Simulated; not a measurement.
# TbTaBa2O6, r2SCAN: a self-consistent calculation at fixed positions

Program: an electronic-structure code (development build), plane waves with its own PAW datasets. The cell is a known structure type with other elements put in, at an estimated volume. It was generated, and needn't be a real material.

## Input

Lengths are in Å, energies in eV and positions fractional. Keys for the starting density, mixing and convergence are left out.

```yaml
crystal:
  lattice:
    - [0.0, 4.27763303, 4.27763303]
    - [4.27763303, 0.0, 4.27763303]
    - [4.27763303, 4.27763303, 0.0]
  atoms:
    - { symbol: Tb, position: [0.0, 0.0, 0.0], spin: 6.0 }
    - { symbol: Ta, position: [0.5, 0.5, 0.5] }
    - { symbol: Ba, position: [0.25, 0.25, 0.25] }
    - { symbol: Ba, position: [0.75, 0.75, 0.75] }
    - { symbol: O, position: [0.732605273, 0.267394727, 0.267394727] }
    - { symbol: O, position: [0.267394727, 0.732605273, 0.732605273] }
    - { symbol: O, position: [0.267394727, 0.732605273, 0.267394727] }
    - { symbol: O, position: [0.732605273, 0.267394727, 0.732605273] }
    - { symbol: O, position: [0.267394727, 0.267394727, 0.732605273] }
    - { symbol: O, position: [0.732605273, 0.732605273, 0.267394727] }
kpoints:
  mp_grid: { grid: [4, 4, 4], shift: [0.0, 0.0, 0.0] }
magnetization:
  spin_polarized: true
scf:
  occupations: { method: fermi_dirac }
hamiltonian:
  pseudopotentials: { kind: paw }
  xc: r2scan
basis:
  ecutwfc: 500
```

## Result

- Free energy: -35260.5438 eV per cell, -3526.0544 eV per atom (its zero depends on the PAW datasets)
- Energy extrapolated to zero smearing: -35260.5431 eV per cell
- Valence electrons: 88
- k-points at the start of the run: 8
- Spin: collinear
- Total spin moment of the cell: about 6.0 μB

Electrons near each atom are the smooth valence density's integral over a sphere (radii in Å: Tb 1.40, Ta 1.40, Ba 1.40, O 0.95). The spheres may overlap, only waves up to 11 Å⁻¹ are summed, and the values aren't ionic charges. The spin moments are the program's own, from other spheres that don't overlap.

| Atom | Electrons | Spin moment, μB |
|---|---|---|
| Tb 1 | 16.88 | 5.88 |
| Ta 2 | 11.87 | 0.00 |
| Ba 3 | 7.33 | 0.00 |
| Ba 4 | 7.33 | 0.00 |
| O 5 | 5.75 | 0.00 |
| O 6 | 5.75 | 0.00 |
| O 7 | 5.75 | 0.00 |
| O 8 | 5.75 | 0.00 |
| O 9 | 5.75 | 0.00 |
| O 10 | 5.75 | 0.00 |

Long-wave Fourier components of the smooth valence density, as its integral over the cell times exp(-iG·r), in electrons:

| h k l | d, Å | Re | Im |
|---|---|---|---|
| 0 0 1 | 4.939 | 2.02 | 0.00 |
| 0 1 0 | 4.939 | 2.02 | 0.00 |
| 1 0 0 | 4.939 | 2.02 | 0.00 |
| 1 1 1 | 4.939 | 2.02 | 0.00 |
| 0 1 1 | 4.278 | 22.9 | 0.00 |
| 1 0 1 | 4.278 | 22.9 | 0.00 |
| 1 1 0 | 4.278 | 22.9 | 0.00 |
| 0 1 -1 | 3.025 | 16.2 | 0.00 |
| 1 0 -1 | 3.025 | 16.2 | 0.00 |
| 1 1 2 | 3.025 | 16.2 | 0.00 |
| 1 2 1 | 3.025 | 16.2 | 0.00 |
| 1 -1 0 | 3.025 | 16.2 | 0.00 |
| 2 1 1 | 3.025 | 16.2 | 0.00 |
| 0 1 2 | 2.579 | 5.72 | 0.00 |

This state isn't known to be the ground state. An open f shell has many self-consistent states, and a run often ends in a higher one.
